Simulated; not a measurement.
# Hf2Zn4, a composed functional: a self-consistent calculation at fixed positions

Program: an electronic-structure code (development build), plane waves with its own PAW datasets. The cell is strained, with displaced atoms. It was generated, and needn't be a real material.

## Input

Lengths are in Å, energies in eV and positions fractional. Keys for the starting density, mixing and convergence are left out.

```yaml
crystal:
  lattice:
    - [7.1e-05, 3.729693, 3.748324]
    - [3.704212, -0.001866, 3.750261]
    - [3.692399, 3.719817, 0.009947]
  atoms:
    - { symbol: Hf, position: [0.024776, 0.024414, 0.972125] }
    - { symbol: Hf, position: [0.22639, 0.245302, 0.289419] }
    - { symbol: Zn, position: [0.599576, 0.652538, 0.643515] }
    - { symbol: Zn, position: [0.105858, 0.644339, 0.619929] }
    - { symbol: Zn, position: [0.668335, 0.612195, 0.11341] }
    - { symbol: Zn, position: [0.580248, 0.153548, 0.677153] }
kpoints:
  mp_grid: { grid: [4, 4, 4], shift: [0.0, 0.0, 0.5] }
magnetization:
  spin_polarized: false
scf:
  occupations: { method: fermi_dirac }
  lower_state_search: "off"
hamiltonian:
  pseudopotentials: { kind: paw }
  xc: { exchange: { b88: 0.44, rpw86: 0.56 }, correlation: pbesol }
basis:
  ecutwfc: 420
```

## Result

- Free energy: -44962.9815 eV per cell, -7493.8303 eV per atom (its zero depends on the PAW datasets)
- Energy extrapolated to zero smearing: -44962.8824 eV per cell
- Valence electrons: 100
- k-points at the start of the run: 32
- Spin: not polarised

Electrons near each atom are the smooth valence density's integral over a sphere (radii in Å: Hf 1.40, Zn 1.40). The spheres may overlap, only waves up to 11 Å⁻¹ are summed, and the values aren't ionic charges.

| Atom | Electrons |
|---|---|
| Hf 1 | 23.92 |
| Hf 2 | 23.91 |
| Zn 3 | 11.47 |
| Zn 4 | 11.48 |
| Zn 5 | 11.47 |
| Zn 6 | 11.50 |

Long-wave Fourier components of the smooth valence density, as its integral over the cell times exp(-iG·r), in electrons:

| h k l | d, Å | Re | Im |
|---|---|---|---|
| 0 1 0 | 4.305 | 7.59 | -9.92 |
| 1 1 1 | 4.302 | 7.05 | 5.49 |
| 1 0 0 | 4.301 | 10.0 | -10.8 |
| 0 0 1 | 4.286 | 5.18 | 0.40 |
| 1 1 0 | 3.744 | -3.50 | -9.43 |
| 1 0 1 | 3.726 | 0.52 | 2.07 |
| 0 1 1 | 3.698 | 0.08 | 3.83 |
| 2 1 1 | 2.644 | 30.3 | -7.27 |
| 0 1 -1 | 2.638 | 30.0 | -3.68 |
| 1 2 1 | 2.635 | 31.8 | -0.66 |
| 1 -1 0 | 2.629 | 31.5 | -3.69 |
| 1 0 -1 | 2.627 | 28.1 | 9.53 |
| 1 1 2 | 2.620 | 29.6 | -5.58 |
| 2 2 1 | 2.257 | 24.3 | -29.3 |

This state isn't known to be the ground state.
